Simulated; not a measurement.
# Ba2YO6Re, PBE: a self-consistent calculation at fixed positions

Program: an electronic-structure code (development build), plane waves with its own PAW datasets. The cell is strained, with displaced atoms. It was generated, and needn't be a real material.

## Input

Lengths are in Å, energies in eV and positions fractional. Keys for the starting density, mixing and convergence are left out.

```yaml
crystal:
  lattice:
    - [-0.020837, 4.080481, 4.05077]
    - [4.343479, -0.168577, 4.19851]
    - [4.352563, 4.237305, -0.177661]
  atoms:
    - { symbol: Ba, position: [0.250718, 0.247756, 0.254128] }
    - { symbol: Ba, position: [0.749371, 0.740675, 0.758342] }
    - { symbol: "Y", position: [0.506797, 0.506925, 0.49794] }
    - { symbol: O, position: [0.747205, 0.26687, 0.237736] }
    - { symbol: O, position: [0.24332, 0.759703, 0.248672] }
    - { symbol: O, position: [0.249346, 0.754304, 0.745017] }
    - { symbol: O, position: [0.744465, 0.260219, 0.742111] }
    - { symbol: O, position: [0.256848, 0.260292, 0.733585] }
    - { symbol: O, position: [0.752632, 0.74754, 0.256594] }
    - { symbol: Re, position: [0.993943, 0.997212, 0.009483] }
kpoints:
  mp_grid: { grid: [4, 4, 4], shift: [0.0, 0.0, 0.0] }
magnetization:
  spin_polarized: false
scf:
  occupations: { method: fermi_dirac }
  lower_state_search: "off"
hamiltonian:
  pseudopotentials: { kind: paw }
  xc: pbe
basis:
  ecutwfc: 420
```

## Result

- Free energy: -30029.3687 eV per cell, -3002.9369 eV per atom (its zero depends on the PAW datasets)
- Energy extrapolated to zero smearing: -30029.2615 eV per cell
- Valence electrons: 82
- k-points at the start of the run: 36
- Spin: not polarised

Electrons near each atom are the smooth valence density's integral over a sphere (radii in Å: Ba 1.40, Y 1.40, O 0.95, Re 1.40). The spheres may overlap, only waves up to 11 Å⁻¹ are summed, and the values aren't ionic charges.

| Atom | Electrons |
|---|---|
| Ba 1 | 7.34 |
| Ba 2 | 7.34 |
| Y 3 | 9.62 |
| O 4 | 5.62 |
| O 5 | 5.64 |
| O 6 | 5.62 |
| O 7 | 5.65 |
| O 8 | 5.62 |
| O 9 | 5.68 |
| Re 10 | 13.34 |

Long-wave Fourier components of the smooth valence density, as its integral over the cell times exp(-iG·r), in electrons:

| h k l | d, Å | Re | Im |
|---|---|---|---|
| 0 0 1 | 5.065 | 2.90 | -0.74 |
| 0 1 0 | 5.051 | 2.34 | 0.52 |
| 1 0 0 | 4.815 | 3.22 | 0.75 |
| 1 1 1 | 4.784 | 3.57 | 0.51 |
| 0 1 1 | 4.358 | 17.4 | -0.81 |
| 1 0 1 | 4.234 | 17.3 | -0.01 |
| 1 1 0 | 4.204 | 17.3 | -0.71 |
| 0 1 -1 | 3.105 | 11.9 | 1.14 |
| 1 -1 0 | 3.042 | 11.5 | -1.77 |
| 1 0 -1 | 3.037 | 11.4 | 1.80 |
| 1 1 2 | 3.032 | 11.3 | -1.87 |
| 1 2 1 | 3.015 | 11.2 | 0.24 |
| 2 1 1 | 2.875 | 10.2 | -0.18 |
| 0 1 2 | 2.635 | 1.06 | -0.67 |

This state isn't known to be the ground state.
